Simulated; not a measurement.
# Bi2PrBr5, r2SCAN: a self-consistent calculation at fixed positions

Program: an electronic-structure code (development build), plane waves with its own PAW datasets. The cell is a known structure type with other elements put in, then strained and with its atoms displaced. It was generated, and needn't be a real material.

## Input

Lengths are in Å, energies in eV and positions fractional. Keys for the starting density, mixing and convergence are left out.

```yaml
crystal:
  lattice:
    - [4.567668, 0.023597, 0.025498]
    - [0.023597, 4.59786, 0.048904]
    - [0.059776, 0.114651, 10.927153]
  atoms:
    - { symbol: Bi, position: [0.500429, 0.475519, 0.719423] }
    - { symbol: Bi, position: [0.477931, 0.524661, 0.272761] }
    - { symbol: Pr, position: [0.998563, 0.005429, 0.999576] }
    - { symbol: Br, position: [0.002368, 0.023156, 0.512921] }
    - { symbol: Br, position: [0.480967, 0.993107, 0.833357] }
    - { symbol: Br, position: [0.004679, 0.476901, 0.850388] }
    - { symbol: Br, position: [0.474529, 0.024645, 0.16127] }
    - { symbol: Br, position: [0.001646, 0.506975, 0.160625] }
kpoints:
  mp_grid: { grid: [4, 4, 2], shift: [0.5, 0.0, 0.5] }
magnetization:
  spin_polarized: false
scf:
  occupations: { method: fermi_dirac, width: 0.0124 }
  lower_state_search: standard
hamiltonian:
  pseudopotentials: { kind: paw }
  xc: r2scan
basis:
  ecutwfc: 500
```

## Result

- Free energy: -45733.8154 eV per cell, -5716.7269 eV per atom (its zero depends on the PAW datasets)
- Energy extrapolated to zero smearing: -45733.8094 eV per cell
- Valence electrons: 78
- k-points at the start of the run: 16
- Spin: not polarised

Electrons near each atom are the smooth valence density's integral over a sphere (radii in Å: Bi 1.40, Pr 1.40, Br 1.40). The spheres may overlap, only waves up to 11 Å⁻¹ are summed, and the values aren't ionic charges.

| Atom | Electrons |
|---|---|
| Bi 1 | 12.88 |
| Bi 2 | 12.96 |
| Pr 3 | 10.64 |
| Br 4 | 5.99 |
| Br 5 | 6.38 |
| Br 6 | 6.38 |
| Br 7 | 6.40 |
| Br 8 | 6.42 |

Long-wave Fourier components of the smooth valence density, as its integral over the cell times exp(-iG·r), in electrons:

| h k l | d, Å | Re | Im |
|---|---|---|---|
| 0 0 1 | 10.925 | 14.6 | 0.33 |
| 0 0 2 | 5.462 | -15.9 | -1.83 |
| 0 1 0 | 4.597 | -8.25 | -2.03 |
| 1 0 0 | 4.567 | -8.10 | -3.01 |
| 0 1 1 | 4.269 | 9.83 | 0.68 |
| 1 0 1 | 4.230 | 5.95 | -0.27 |
| 0 1 -1 | 4.206 | 3.39 | -0.91 |
| 1 0 -1 | 4.198 | 8.96 | -0.55 |
| 0 0 3 | 3.642 | -2.74 | 2.05 |
| 0 1 2 | 3.554 | 26.1 | -0.57 |
| 1 0 2 | 3.523 | 28.7 | 2.27 |
| 1 0 -2 | 3.485 | 27.9 | 1.10 |
| 0 1 -2 | 3.481 | 27.5 | -0.64 |
| 1 1 0 | 3.256 | 13.6 | -0.36 |

This state isn't known to be the ground state.
